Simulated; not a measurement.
# GaTiFe2, PBE: a self-consistent calculation at fixed positions

Program: an electronic-structure code (development build), plane waves with its own PAW datasets. The cell is strained, with displaced atoms. It was generated, and needn't be a real material.

## Input

Lengths are in Å, energies in eV and positions fractional. Keys for the starting density, mixing and convergence are left out.

```yaml
crystal:
  lattice:
    - [0.003772, 2.93648, 3.007155]
    - [2.841374, 0.052877, 2.95805]
    - [2.84401, 2.890012, 0.05024]
  atoms:
    - { symbol: Ga, position: [0.909785, 0.057241, 0.00342] }
    - { symbol: Ti, position: [0.602745, 0.458058, 0.496341] }
    - { symbol: Fe, position: [0.281615, 0.270396, 0.242911] }
    - { symbol: Fe, position: [0.739848, 0.655966, 0.810944] }
kpoints:
  mp_grid: { grid: [5, 5, 5], shift: [0.5, 0.0, 0.5] }
magnetization:
  spin_polarized: false
scf:
  occupations: { method: fermi_dirac }
  lower_state_search: "off"
hamiltonian:
  pseudopotentials: { kind: paw }
  xc: pbe
basis:
  ecutwfc: 420
```

## Result

- Free energy: -15241.8407 eV per cell, -3810.4602 eV per atom (its zero depends on the PAW datasets)
- Energy extrapolated to zero smearing: -15241.7743 eV per cell
- Valence electrons: 57
- k-points at the start of the run: 63
- Spin: not polarised

Electrons near each atom are the smooth valence density's integral over a sphere (radii in Å: Ga 1.40, Ti 1.40, Fe 1.40). The spheres may overlap, only waves up to 11 Å⁻¹ are summed, and the values aren't ionic charges.

| Atom | Electrons |
|---|---|
| Ga 1 | 13.25 |
| Ti 2 | 11.69 |
| Fe 3 | 16.30 |
| Fe 4 | 16.53 |

Long-wave Fourier components of the smooth valence density, as the integral over the cell of the density times exp(-iG·r), in electrons:

| h k l | d, Å | Re | Im |
|---|---|---|---|
| 1 1 1 | 3.381 | 8.77 | 4.60 |
| 1 0 0 | 3.375 | -1.45 | 10.3 |
| 0 0 1 | 3.306 | 6.80 | -1.25 |
| 0 1 0 | 3.302 | -7.05 | -7.45 |
| 1 1 0 | 2.956 | -4.23 | -4.19 |
| 1 0 1 | 2.886 | -8.42 | 5.77 |
| 0 1 1 | 2.841 | -7.04 | -2.73 |
| 2 1 1 | 2.101 | 24.0 | -0.56 |
| 1 2 1 | 2.049 | 25.3 | 1.39 |
| 1 0 -1 | 2.048 | 25.8 | 2.48 |
| 0 1 -1 | 2.031 | 24.5 | 4.41 |
| 1 1 2 | 2.027 | 28.1 | -3.38 |
| 1 -1 0 | 2.022 | 22.9 | -3.23 |
| 2 2 1 | 1.789 | -7.47 | 3.52 |

This state isn't known to be the ground state. Spin polarisation was switched off, and a magnetic state may lie much lower.
